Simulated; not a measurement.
# Zr2S2Ge2, PBE: a self-consistent calculation at fixed positions

Program: an electronic-structure code (development build), plane waves with its own PAW datasets. The cell matches entry 1527643 of the Crystallography Open Database, at 1.000 times its volume per atom.

## Input

Lengths are in Å, energies in eV and positions fractional. Keys for the starting density, mixing and convergence are left out.

```yaml
crystal:
  lattice:
    - [3.625727, 0.0, 0.0]
    - [0.0, 3.625727, 0.0]
    - [0.0, 0.0, 8.018396]
  atoms:
    - { symbol: Zr, position: [0.0, 0.5, 0.276] }
    - { symbol: Zr, position: [0.5, 0.0, 0.724] }
    - { symbol: S, position: [0.0, 0.5, 0.622] }
    - { symbol: S, position: [0.5, 0.0, 0.378] }
    - { symbol: Ge, position: [0.0, 0.0, 0.0] }
    - { symbol: Ge, position: [0.5, 0.5, 0.0] }
kpoints:
  mp_grid: { grid: [5, 5, 3], shift: [0.5, 0.5, 0.5] }
magnetization:
  spin_polarized: false
scf:
  occupations: { method: fermi_dirac }
  lower_state_search: "off"
hamiltonian:
  pseudopotentials: { kind: paw }
  xc: pbe
basis:
  ecutwfc: 420
```

## Result

- Free energy: -18768.7035 eV per cell, -3128.1173 eV per atom (its zero depends on the PAW datasets)
- Energy extrapolated to zero smearing: -18768.6678 eV per cell
- Valence electrons: 64
- k-points at the start of the run: 12
- Spin: not polarised

Electrons near each atom are the smooth valence density's integral over a sphere (radii in Å: Zr 1.40, S 1.32, Ge 1.40). The spheres may overlap, only waves up to 11 Å⁻¹ are summed, and the values aren't ionic charges.

| Atom | Electrons |
|---|---|
| Zr 1 | 10.02 |
| Zr 2 | 10.02 |
| S 3 | 5.45 |
| S 4 | 5.45 |
| Ge 5 | 13.29 |
| Ge 6 | 13.29 |

Long-wave Fourier components of the smooth valence density, as its integral over the cell times exp(-iG·r), in electrons:

| h k l | d, Å | Re | Im |
|---|---|---|---|
| 0 0 1 | 8.018 | 15.1 | 0.00 |
| 0 0 2 | 4.009 | 7.81 | 0.00 |
| 0 1 1 | 3.304 | 0.00 | 8.67 |
| 0 1 -1 | 3.304 | 0.00 | -8.67 |
| 1 0 1 | 3.304 | 0.00 | -8.67 |
| 1 0 -1 | 3.304 | 0.00 | 8.67 |
| 0 1 2 | 2.689 | 0.00 | 1.06 |
| 0 1 -2 | 2.689 | 0.00 | -1.06 |
| 1 0 2 | 2.689 | 0.00 | -1.06 |
| 1 0 -2 | 2.689 | 0.00 | 1.06 |
| 0 0 3 | 2.673 | 25.3 | 0.00 |
| 1 1 0 | 2.564 | 4.15 | 0.00 |
| 1 -1 0 | 2.564 | 4.15 | 0.00 |
| 1 1 1 | 2.442 | 20.9 | 0.00 |

This state isn't known to be the ground state.
